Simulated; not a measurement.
# Sb2Mn2Na2, PBE: a self-consistent calculation at fixed positions

Program: an electronic-structure code (development build), plane waves with its own PAW datasets. The cell is disordered. It was generated, and needn't be a real material.

## Input

Lengths are in Å, energies in eV and positions fractional. Keys for the starting density, mixing and convergence are left out.

```yaml
crystal:
  lattice:
    - [5.196361, 1.289676, 0.318615]
    - [1.047401, 5.351752, -0.573675]
    - [-0.016114, 0.717443, 5.929948]
  atoms:
    - { symbol: Sb, position: [0.534001, 0.267203, 0.57376] }
    - { symbol: Sb, position: [0.115791, 0.099965, 0.451681] }
    - { symbol: Mn, position: [0.159318, 0.585201, 0.224378] }
    - { symbol: Mn, position: [0.75273, 0.400598, 0.100031] }
    - { symbol: Na, position: [0.956436, 0.688668, 0.726419] }
    - { symbol: Na, position: [0.319219, 0.970836, 0.928351] }
kpoints:
  mp_grid: { grid: [4, 4, 3], shift: [0.0, 0.0, 0.0] }
magnetization:
  spin_polarized: false
scf:
  occupations: { method: fermi_dirac }
  lower_state_search: "off"
hamiltonian:
  pseudopotentials: { kind: paw }
  xc: pbe
basis:
  ecutwfc: 420
```

## Result

- Free energy: -23733.0235 eV per cell, -3955.5039 eV per atom (its zero depends on the PAW datasets)
- Energy extrapolated to zero smearing: -23732.7964 eV per cell
- Valence electrons: 78
- k-points at the start of the run: 26
- Spin: not polarised

Electrons near each atom are the smooth valence density's integral over a sphere (radii in Å: Sb 1.40, Mn 1.40, Na 1.40). The spheres may overlap, only waves up to 11 Å⁻¹ are summed, and the values aren't ionic charges.

| Atom | Electrons |
|---|---|
| Sb 1 | 13.05 |
| Sb 2 | 13.08 |
| Mn 3 | 13.94 |
| Mn 4 | 13.89 |
| Na 5 | 8.33 |
| Na 6 | 8.32 |

Long-wave Fourier components of the smooth valence density, as the integral over the cell of the density times exp(-iG·r), in electrons:

| h k l | d, Å | Re | Im |
|---|---|---|---|
| 0 0 1 | 5.950 | -4.49 | -7.88 |
| 0 1 0 | 4.991 | -8.48 | -11.3 |
| 1 0 0 | 4.864 | 8.57 | -8.35 |
| 1 1 0 | 4.550 | 6.28 | 0.57 |
| 1 0 1 | 3.939 | -5.95 | -1.38 |
| 0 1 -1 | 3.871 | -7.31 | -2.06 |
| 0 1 1 | 3.778 | -12.1 | 23.7 |
| 1 1 1 | 3.723 | -4.99 | -19.9 |
| 1 0 -1 | 3.614 | 3.94 | 13.6 |
| 1 1 -1 | 3.515 | 3.34 | -4.17 |
| 0 0 2 | 2.975 | 3.65 | -11.9 |
| 1 -1 0 | 2.930 | -12.0 | -24.8 |
| 1 2 0 | 2.725 | -13.3 | -28.0 |
| 1 -1 1 | 2.701 | -4.51 | 5.45 |

This state isn't known to be the ground state. Spin polarisation was switched off, and a magnetic state may lie much lower.
